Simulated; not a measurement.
# CaF6Pd, LDA with spin-orbit coupling: a self-consistent calculation at fixed positions

Program: an electronic-structure code (development build), plane waves with its own PAW datasets. The cell matches entry 1537399 of the Crystallography Open Database, at 0.990 times its volume per atom.

## Input

Lengths are in Å, energies in eV and positions fractional. Keys for the starting density, mixing and convergence are left out.

```yaml
crystal:
  lattice:
    - [2.586122, 4.479292, 0.0]
    - [-2.586122, 4.479292, 0.0]
    - [-2.586122, 1.493094, 4.846691]
  atoms:
    - { symbol: Ca, position: [0.5, 0.0, 0.5] }
    - { symbol: F, position: [0.249, 0.846, 0.79] }
    - { symbol: F, position: [0.905, 0.459, 0.79] }
    - { symbol: F, position: [0.636, 0.115, 0.79] }
    - { symbol: F, position: [0.751, 0.154, 0.21] }
    - { symbol: F, position: [0.095, 0.541, 0.21] }
    - { symbol: F, position: [0.364, 0.885, 0.21] }
    - { symbol: Pd, position: [0.0, 0.0, 0.0], spin: 1, spin_axis: [-0.45428, 0.26228, 0.85137] }
kpoints:
  mp_grid: { grid: [4, 5, 4], shift: [0.5, 0.5, 0.5] }
magnetization:
  noncollinear: true
  spin_orbit: true
scf:
  occupations: { method: gaussian, width: 0.0619 }
hamiltonian:
  pseudopotentials: { kind: paw_fr }
  xc: lda
basis:
  ecutwfc: 420
```

## Result

- Free energy: -13383.3039 eV per cell, -1672.9130 eV per atom (its zero depends on the PAW datasets)
- Energy extrapolated to zero smearing: -13383.3039 eV per cell
- Valence electrons: 70
- k-points at the start of the run: 40
- Spin: spinor wavefunctions, with every site's spin moment under 0.01 μB

Electrons near each atom are the smooth valence density's integral over a sphere (radii in Å: Ca 1.40, F 0.96, Pd 1.40). The spheres may overlap, only waves up to 11 Å⁻¹ are summed, and the values aren't ionic charges.

| Atom | Electrons |
|---|---|
| Ca 1 | 8.68 |
| F 2 | 6.70 |
| F 3 | 6.70 |
| F 4 | 6.70 |
| F 5 | 6.70 |
| F 6 | 6.70 |
| F 7 | 6.70 |
| Pd 8 | 18.41 |

Long-wave Fourier components of the smooth valence density, as its integral over the cell times exp(-iG·r), in electrons:

| h k l | d, Å | Re | Im |
|---|---|---|---|
| 0 0 1 | 4.847 | 16.7 | 0.00 |
| 1 0 0 | 4.281 | 8.97 | 0.00 |
| 0 1 1 | 4.281 | 8.97 | 0.00 |
| 1 1 0 | 4.281 | 8.97 | 0.00 |
| 1 0 -1 | 3.814 | 23.9 | 0.00 |
| 0 1 0 | 3.814 | 23.9 | 0.00 |
| 1 1 1 | 3.814 | 23.9 | 0.00 |
| 1 1 -1 | 2.822 | 13.3 | 0.00 |
| 0 1 2 | 2.822 | 13.3 | 0.00 |
| 1 0 1 | 2.822 | 13.3 | 0.00 |
| 1 -1 -1 | 2.586 | 0.72 | 0.00 |
| 1 2 1 | 2.586 | 0.72 | 0.00 |
| 2 1 0 | 2.586 | 0.72 | 0.00 |
| 0 1 -1 | 2.439 | 4.66 | 0.00 |

This state isn't known to be the ground state.
